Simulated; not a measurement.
# HF6Pd, a composed functional: a self-consistent calculation at fixed positions

Program: an electronic-structure code (development build), plane waves with its own PAW datasets. The cell is a known structure type with other elements put in, at an estimated volume. It was generated, and needn't be a real material.

## Input

Lengths are in Å, energies in eV and positions fractional. Keys for the starting density, mixing and convergence are left out.

```yaml
crystal:
  lattice:
    - [2.43644, 4.220037, 0.0]
    - [-2.43644, 4.220037, 0.0]
    - [-2.43644, 1.406676, 4.566171]
  atoms:
    - { symbol: H, position: [0.5, 0.0, 0.5] }
    - { symbol: F, position: [0.249, 0.846, 0.79] }
    - { symbol: F, position: [0.905, 0.459, 0.79] }
    - { symbol: F, position: [0.636, 0.115, 0.79] }
    - { symbol: F, position: [0.751, 0.154, 0.21] }
    - { symbol: F, position: [0.095, 0.541, 0.21] }
    - { symbol: F, position: [0.364, 0.885, 0.21] }
    - { symbol: Pd, position: [0.0, 0.0, 0.0] }
kpoints:
  mp_grid: { grid: [3, 3, 2], shift: [0, 0, 0] }
magnetization:
  spin_polarized: false
scf:
  occupations: { method: gaussian, width: 0.0748 }
hamiltonian:
  pseudopotentials: { kind: paw }
  xc:
    exchange: pbe
    correlation: pbe
    exx: { coeff: 0.162, omega: 0.327 }
basis:
  ecutwfc: 420
```

## Result

The hybrid ran on the mesh above. Its free energy and density were then corrected to a 5×5×4 mesh, by adding the change that a PBE run showed between the two meshes.

- Free energy: -11826.5211 eV per cell, -1478.3151 eV per atom (its zero depends on the PAW datasets)
- Valence electrons: 61
- k-points at the start of the run: 10
- Spin: not polarised

Electrons near each atom are the smooth valence density's integral over a sphere (radii in Å: H 0.66, F 0.96, Pd 1.40). The spheres may overlap, only waves up to 11 Å⁻¹ are summed, and the values aren't ionic charges.

| Atom | Electrons |
|---|---|
| H 1 | 0.18 |
| F 2 | 6.73 |
| F 3 | 6.74 |
| F 4 | 6.74 |
| F 5 | 6.73 |
| F 6 | 6.74 |
| F 7 | 6.74 |
| Pd 8 | 19.76 |

Long-wave Fourier components of the smooth valence density, as its integral over the cell times exp(-iG·r), in electrons:

| h k l | d, Å | Re | Im |
|---|---|---|---|
| 0 0 1 | 4.566 | 23.1 | 0.00 |
| 0 1 1 | 4.033 | 15.1 | 0.00 |
| 1 0 0 | 4.033 | 15.1 | 0.00 |
| 1 1 0 | 4.033 | 15.1 | 0.00 |
| 0 1 0 | 3.593 | 17.0 | 0.00 |
| 1 0 -1 | 3.593 | 17.0 | 0.00 |
| 1 1 1 | 3.593 | 17.0 | 0.00 |
| 0 1 2 | 2.659 | 7.68 | 0.00 |
| 1 0 1 | 2.659 | 7.67 | 0.00 |
| 1 1 -1 | 2.659 | 7.67 | 0.00 |
| 1 -1 -1 | 2.436 | -4.08 | 0.00 |
| 1 2 1 | 2.436 | -4.08 | 0.00 |
| 2 1 0 | 2.436 | -4.08 | 0.00 |
| 0 1 -1 | 2.298 | 8.57 | 0.00 |

This state isn't known to be the ground state.
